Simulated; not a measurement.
# CsTa3O10Ca2, r2SCAN: a self-consistent calculation at fixed positions

Program: an electronic-structure code (development build), plane waves with its own PAW datasets. The cell is strained, with displaced atoms. It was generated, and needn't be a real material.

## Input

Lengths are in Å, energies in eV and positions fractional. Keys for the starting density, mixing and convergence are left out.

```yaml
crystal:
  lattice:
    - [3.85679043, -0.01475256, -0.01841236]
    - [-0.01475256, 3.8967451, -0.00859879]
    - [-0.07265019, -0.03392851, 15.49541864]
  atoms:
    - { symbol: Cs, position: [0.52465203, 0.51394428, 0.49871061] }
    - { symbol: Ta, position: [0.01043954, 0.00661945, 0.99924687] }
    - { symbol: Ta, position: [0.00099093, 0.99746026, 0.2762079] }
    - { symbol: Ta, position: [0.00520457, 0.99240971, 0.7185518] }
    - { symbol: O, position: [0.99703739, 0.50413507, 0.25592346] }
    - { symbol: O, position: [0.50186246, 0.99226936, 0.25485041] }
    - { symbol: O, position: [0.01887636, 0.50036947, 0.74742379] }
    - { symbol: O, position: [0.50974713, 0.00339598, 0.74217901] }
    - { symbol: O, position: [0.00824776, 0.99370699, 0.12280803] }
    - { symbol: O, position: [0.98969204, 0.99306582, 0.87775542] }
    - { symbol: O, position: [0.99178077, 0.99007851, 0.39007086] }
    - { symbol: O, position: [0.01112295, 0.00844475, 0.60861976] }
    - { symbol: Ca, position: [0.50116672, 0.50598565, 0.14840985] }
    - { symbol: Ca, position: [0.48798728, 0.50602221, 0.85223157] }
    - { symbol: O, position: [0.99239608, 0.4838313, 5.475e-05] }
    - { symbol: O, position: [0.5137371, 0.00561365, 0.9955102] }
kpoints:
  mp_grid: { grid: [5, 5, 2], shift: [0.5, 0.0, 0.5] }
magnetization:
  spin_polarized: false
scf:
  occupations: { method: fermi_dirac }
  lower_state_search: "off"
hamiltonian:
  pseudopotentials: { kind: paw }
  xc: r2scan
basis:
  ecutwfc: 500
```

## Result

- Free energy: -44871.7637 eV per cell, -2804.4852 eV per atom (its zero depends on the PAW datasets)
- Energy extrapolated to zero smearing: -44871.7637 eV per cell
- Valence electrons: 128
- k-points at the start of the run: 25
- Spin: not polarised

Electrons near each atom are the smooth valence density's integral over a sphere (radii in Å: Cs 1.40, Ta 1.40, O 0.95, Ca 1.40). The spheres may overlap, only waves up to 11 Å⁻¹ are summed, and the values aren't ionic charges.

| Atom | Electrons |
|---|---|
| Cs 1 | 6.69 |
| Ta 2 | 12.48 |
| Ta 3 | 12.24 |
| Ta 4 | 12.35 |
| O 5 | 5.86 |
| O 6 | 5.87 |
| O 7 | 5.84 |
| O 8 | 5.86 |
| O 9 | 5.79 |
| O 10 | 5.80 |
| O 11 | 5.78 |
| O 12 | 5.85 |
| Ca 13 | 8.34 |
| Ca 14 | 8.33 |
| O 15 | 5.88 |
| O 16 | 5.89 |

Long-wave Fourier components of the smooth valence density, as its integral over the cell times exp(-iG·r), in electrons:

| h k l | d, Å | Re | Im |
|---|---|---|---|
| 0 0 1 | 15.495 | 21.5 | 0.01 |
| 0 0 2 | 7.747 | -16.4 | -0.04 |
| 0 0 3 | 5.165 | 10.4 | 1.13 |
| 0 1 0 | 3.897 | 27.4 | 1.15 |
| 0 0 4 | 3.874 | 24.4 | 1.64 |
| 1 0 0 | 3.857 | 27.3 | -0.09 |
| 0 1 -1 | 3.783 | 0.33 | -1.08 |
| 0 1 1 | 3.775 | 1.54 | -0.82 |
| 1 0 -1 | 3.751 | 0.05 | -0.42 |
| 1 0 1 | 3.734 | 2.17 | -0.77 |
| 0 1 -2 | 3.487 | -3.89 | -0.96 |
| 0 1 2 | 3.475 | -4.91 | -2.07 |
| 1 0 -2 | 3.466 | -3.58 | 1.57 |
| 1 0 2 | 3.439 | -5.10 | 0.96 |

This state isn't known to be the ground state.
